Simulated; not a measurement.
# CoBi2Te4, a composed functional: a self-consistent calculation at fixed positions

Program: an electronic-structure code (development build), plane waves with its own PAW datasets. The cell is a known structure type with other elements put in, at an estimated volume. It was generated, and needn't be a real material.

## Input

Lengths are in Å, energies in eV and positions fractional. Keys for the starting density, mixing and convergence are left out.

```yaml
crystal:
  lattice:
    - [2.18033183, 3.77644101, 0.0]
    - [-2.18033183, 3.77644101, 0.0]
    - [0.0, -2.51762767, 13.72161662]
  atoms:
    - { symbol: Co, position: [0.0, 0.0, 0.0] }
    - { symbol: Bi, position: [0.4249, 0.4249, 0.2747] }
    - { symbol: Bi, position: [0.5751, 0.5751, 0.7253] }
    - { symbol: Te, position: [0.1333, 0.1333, 0.3999] }
    - { symbol: Te, position: [0.8667, 0.8667, 0.6001] }
    - { symbol: Te, position: [0.2944, 0.2944, 0.8832] }
    - { symbol: Te, position: [0.7056, 0.7056, 0.1168] }
kpoints:
  mp_grid: { grid: [5, 5, 2], shift: [0.0, 0.0, 0.5] }
magnetization:
  spin_polarized: false
scf:
  occupations: { method: fermi_dirac }
  lower_state_search: "off"
hamiltonian:
  pseudopotentials: { kind: paw }
  xc: { exchange: { b88: 0.84, pbe: 0.16 }, correlation: lyp }
basis:
  ecutwfc: 420
```

## Result

- Free energy: -57944.1066 eV per cell, -8277.7295 eV per atom (its zero depends on the PAW datasets)
- Energy extrapolated to zero smearing: -57943.9890 eV per cell
- Valence electrons: 111
- k-points at the start of the run: 15
- Spin: not polarised

Electrons near each atom are the smooth valence density's integral over a sphere (radii in Å: Co 1.39, Bi 1.40, Te 1.40). The spheres may overlap, only waves up to 11 Å⁻¹ are summed, and the values aren't ionic charges.

| Atom | Electrons |
|---|---|
| Co 1 | 16.03 |
| Bi 2 | 12.71 |
| Bi 3 | 12.71 |
| Te 4 | 14.09 |
| Te 5 | 14.09 |
| Te 6 | 14.03 |
| Te 7 | 14.03 |

Long-wave Fourier components of the smooth valence density, as its integral over the cell times exp(-iG·r), in electrons:

| h k l | d, Å | Re | Im |
|---|---|---|---|
| 0 0 1 | 13.722 | 10.2 | 0.00 |
| 0 0 2 | 6.861 | 3.03 | 0.00 |
| 0 0 3 | 4.574 | 17.6 | 0.00 |
| 0 1 0 | 3.761 | 5.50 | 0.00 |
| 1 0 0 | 3.761 | 5.50 | 0.00 |
| 1 1 -1 | 3.761 | 5.50 | 0.00 |
| 0 1 -1 | 3.714 | 3.96 | 0.00 |
| 1 0 -1 | 3.714 | 3.96 | 0.00 |
| 1 1 0 | 3.714 | 3.96 | 0.00 |
| 0 1 1 | 3.545 | -3.73 | 0.00 |
| 1 0 1 | 3.545 | -3.73 | 0.00 |
| 1 1 -2 | 3.545 | -3.73 | 0.00 |
| 0 1 -2 | 3.433 | -5.05 | 0.00 |
| 1 0 -2 | 3.433 | -5.05 | 0.00 |

This state isn't known to be the ground state.
